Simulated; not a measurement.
# PbLuPd2, a composed functional: a self-consistent calculation at fixed positions

Program: an electronic-structure code (development build), plane waves with its own PAW datasets. The cell is a known structure type with other elements put in, then strained and with its atoms displaced. It was generated, and needn't be a real material.

## Input

Lengths are in Å, energies in eV and positions fractional. Keys for the starting density, mixing and convergence are left out.

```yaml
crystal:
  lattice:
    - [0.15021, 3.579087, 3.512993]
    - [3.502333, 0.074308, 3.588895]
    - [3.363302, 3.515958, 0.213339]
  atoms:
    - { symbol: Pb, position: [0.003753, 0.001237, 0.987911] }
    - { symbol: Lu, position: [0.522931, 0.501868, 0.502124] }
    - { symbol: Pd, position: [0.253917, 0.257869, 0.237192] }
    - { symbol: Pd, position: [0.756539, 0.741369, 0.749073] }
kpoints:
  mp_grid: { grid: [3, 3, 3], shift: [0, 0, 0] }
magnetization:
  spin_polarized: false
scf:
  occupations: { method: cold, width: 0.0269 }
hamiltonian:
  pseudopotentials: { kind: paw }
  xc:
    exchange: hjs_pbesol
    correlation: pbesol
    exx: { coeff: 0.313, omega: 0.153 }
basis:
  ecutwfc: 420
```

## Result

The hybrid ran on the mesh above. Its free energy and density were then corrected to a 5×5×5 mesh, by adding the change that a PBEsol run showed between the two meshes.

- Free energy: -40326.9246 eV per cell, -10081.7311 eV per atom (its zero depends on the PAW datasets)
- Valence electrons: 75
- k-points at the start of the run: 14
- Spin: not polarised

Electrons near each atom are the smooth valence density's integral over a sphere (radii in Å: Pb 1.40, Lu 1.40, Pd 1.40). The spheres may overlap, only waves up to 11 Å⁻¹ are summed, and the values aren't ionic charges.

| Atom | Electrons |
|---|---|
| Pb 1 | 12.11 |
| Lu 2 | 22.79 |
| Pd 3 | 17.35 |
| Pd 4 | 17.33 |

Long-wave Fourier components of the smooth valence density, as its integral over the cell times exp(-iG·r), in electrons:

| h k l | d, Å | Re | Im |
|---|---|---|---|
| 1 1 1 | 4.136 | -9.68 | 3.81 |
| 0 1 0 | 4.023 | -11.6 | 0.16 |
| 1 0 0 | 3.895 | -9.61 | 2.57 |
| 0 0 1 | 3.804 | -9.00 | 1.01 |
| 1 0 1 | 3.508 | 0.92 | -2.75 |
| 1 1 0 | 3.433 | 0.93 | -2.35 |
| 0 1 1 | 3.349 | 1.11 | -1.05 |
| 1 2 1 | 2.506 | 40.8 | -2.22 |
| 2 1 1 | 2.503 | 40.3 | -4.97 |
| 1 1 2 | 2.423 | 39.3 | -0.94 |
| 1 -1 0 | 2.421 | 39.5 | -2.72 |
| 0 1 -1 | 2.407 | 39.2 | -1.22 |
| 1 0 -1 | 2.301 | 37.3 | -3.75 |
| 2 2 1 | 2.144 | -8.77 | 4.38 |

This state isn't known to be the ground state.
